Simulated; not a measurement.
# UYO4, HSE06: a self-consistent calculation at fixed positions

Program: an electronic-structure code (development build), plane waves with its own PAW datasets. The cell matches entry 1528340 of the Crystallography Open Database, at 1.023 times its volume per atom.

## Input

Lengths are in Å, energies in eV and positions fractional. Keys for the starting density, mixing and convergence are left out.

```yaml
crystal:
  lattice:
    - [2.646239, 2.837704, 0.0]
    - [2.646239, -2.837704, 0.0]
    - [0.0, 0.0, -5.561536]
  atoms:
    - { symbol: U, position: [0.0, 0.0, 0.0], spin: 2.0 }
    - { symbol: "Y", position: [0.5, 0.5, 0.5] }
    - { symbol: O, position: [0.5, 0.0, 0.75] }
    - { symbol: O, position: [0.0, 0.5, 0.25] }
    - { symbol: O, position: [0.5, 0.0, 0.25] }
    - { symbol: O, position: [0.0, 0.5, 0.75] }
kpoints:
  mp_grid: { grid: [5, 5, 3], shift: [0, 0, 0] }
magnetization:
  spin_polarized: true
scf:
  occupations: { method: fermi_dirac }
hamiltonian:
  pseudopotentials: { kind: paw }
  xc: hse06
basis:
  ecutwfc: 420
```

## Result

- Free energy: -20220.5355 eV per cell, -3370.0893 eV per atom (its zero depends on the PAW datasets)
- Energy extrapolated to zero smearing: -20220.5355 eV per cell
- Valence electrons: 49
- k-points at the start of the run: 18
- Spin: collinear
- Total spin moment of the cell: about 1.0 μB

Electrons near each atom are the smooth valence density's integral over a sphere (radii in Å: U 1.40, Y 1.40, O 0.95). The spheres may overlap, only waves up to 11 Å⁻¹ are summed, and the values aren't ionic charges. The spin moments are the program's own, from other spheres that don't overlap.

| Atom | Electrons | Spin moment, μB |
|---|---|---|
| U 1 | 10.60 | 0.96 |
| Y 2 | 8.82 | 0.00 |
| O 3 | 5.71 | -0.02 |
| O 4 | 5.71 | -0.02 |
| O 5 | 5.71 | -0.02 |
| O 6 | 5.71 | -0.02 |

Long-wave Fourier components of the smooth valence density, as the integral over the cell of the density times exp(-iG·r), in electrons:

| h k l | d, Å | Re | Im |
|---|---|---|---|
| 0 0 1 | 5.561 | 1.69 | 0.00 |
| 0 1 0 | 3.871 | 0.77 | 0.00 |
| 1 0 0 | 3.871 | 0.77 | 0.00 |
| 0 1 1 | 3.177 | 11.4 | 0.00 |
| 0 1 -1 | 3.177 | 11.4 | 0.00 |
| 1 0 1 | 3.177 | 11.4 | 0.00 |
| 1 0 -1 | 3.177 | 11.4 | 0.00 |
| 1 -1 0 | 2.838 | -7.94 | 0.00 |
| 0 0 2 | 2.781 | -7.97 | 0.00 |
| 1 1 0 | 2.646 | -7.98 | 0.00 |
| 1 -1 1 | 2.528 | -0.44 | 0.00 |
| 1 -1 -1 | 2.528 | -0.44 | 0.00 |
| 1 1 1 | 2.389 | -0.58 | 0.00 |
| 1 1 -1 | 2.389 | -0.58 | 0.00 |

This state isn't known to be the ground state. An open f shell has many self-consistent states, and a run often ends in a higher one.
